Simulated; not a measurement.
# Ba4Zn2P4, PBE: a self-consistent calculation at fixed positions

Program: an electronic-structure code (development build), plane waves with its own PAW datasets. The cell is strained, with displaced atoms. It was generated, and needn't be a real material.

## Input

Lengths are in Å, energies in eV and positions fractional. Keys for the starting density, mixing and convergence are left out.

```yaml
crystal:
  lattice:
    - [0.274241, -0.036258, 6.72612]
    - [7.141012, 0.053975, 0.290176]
    - [3.485747, 6.602622, -3.25519]
  atoms:
    - { symbol: Ba, position: [0.367556, 0.829763, 0.712947] }
    - { symbol: Ba, position: [0.671978, 0.175515, 0.289517] }
    - { symbol: Ba, position: [0.149798, 0.551326, 0.272389] }
    - { symbol: Ba, position: [0.846572, 0.471862, 0.701347] }
    - { symbol: Zn, position: [0.249475, 0.980285, 0.010459] }
    - { symbol: Zn, position: [0.746562, 0.000516, 0.006278] }
    - { symbol: P, position: [0.111319, 0.097739, 0.206355] }
    - { symbol: P, position: [0.891596, 0.906388, 0.79474] }
    - { symbol: P, position: [0.374876, 0.295526, 0.800021] }
    - { symbol: P, position: [0.601146, 0.69899, 0.195723] }
kpoints:
  mp_grid: { grid: [3, 3, 3], shift: [0.0, 0.5, 0.0] }
magnetization:
  spin_polarized: false
scf:
  occupations: { method: fermi_dirac }
  lower_state_search: "off"
hamiltonian:
  pseudopotentials: { kind: paw }
  xc: pbe
basis:
  ecutwfc: 420
```

## Result

- Free energy: -33467.5437 eV per cell, -3346.7544 eV per atom (its zero depends on the PAW datasets)
- Energy extrapolated to zero smearing: -33467.5411 eV per cell
- Valence electrons: 84
- k-points at the start of the run: 14
- Spin: not polarised

Electrons near each atom are the smooth valence density's integral over a sphere (radii in Å: Ba 1.40, Zn 1.40, P 1.39). The spheres may overlap, only waves up to 11 Å⁻¹ are summed, and the values aren't ionic charges.

| Atom | Electrons |
|---|---|
| Ba 1 | 7.34 |
| Ba 2 | 7.35 |
| Ba 3 | 7.36 |
| Ba 4 | 7.33 |
| Zn 5 | 11.27 |
| Zn 6 | 11.19 |
| P 7 | 4.36 |
| P 8 | 4.38 |
| P 9 | 4.35 |
| P 10 | 4.42 |

Long-wave Fourier components of the smooth valence density, as its integral over the cell times exp(-iG·r), in electrons:

| h k l | d, Å | Re | Im |
|---|---|---|---|
| 0 0 1 | 6.557 | 20.0 | -1.36 |
| 0 1 1 | 6.302 | 18.2 | 0.84 |
| 0 1 0 | 6.217 | 18.6 | 2.09 |
| 1 0 -1 | 6.002 | -0.05 | -0.03 |
| 1 0 0 | 5.944 | 0.07 | 0.58 |
| 1 1 0 | 5.095 | 1.42 | -0.74 |
| 1 -1 -1 | 4.697 | -1.49 | -0.50 |
| 1 1 1 | 4.028 | 7.75 | -1.47 |
| 1 1 -1 | 4.018 | -6.75 | 3.04 |
| 1 -1 -2 | 3.853 | 6.51 | -1.83 |
| 1 -1 0 | 3.784 | -8.08 | 0.79 |
| 0 1 2 | 3.753 | 24.7 | 0.12 |
| 0 1 -1 | 3.699 | 23.7 | 2.04 |
| 1 0 -2 | 3.683 | -0.19 | 0.42 |

This state isn't known to be the ground state.
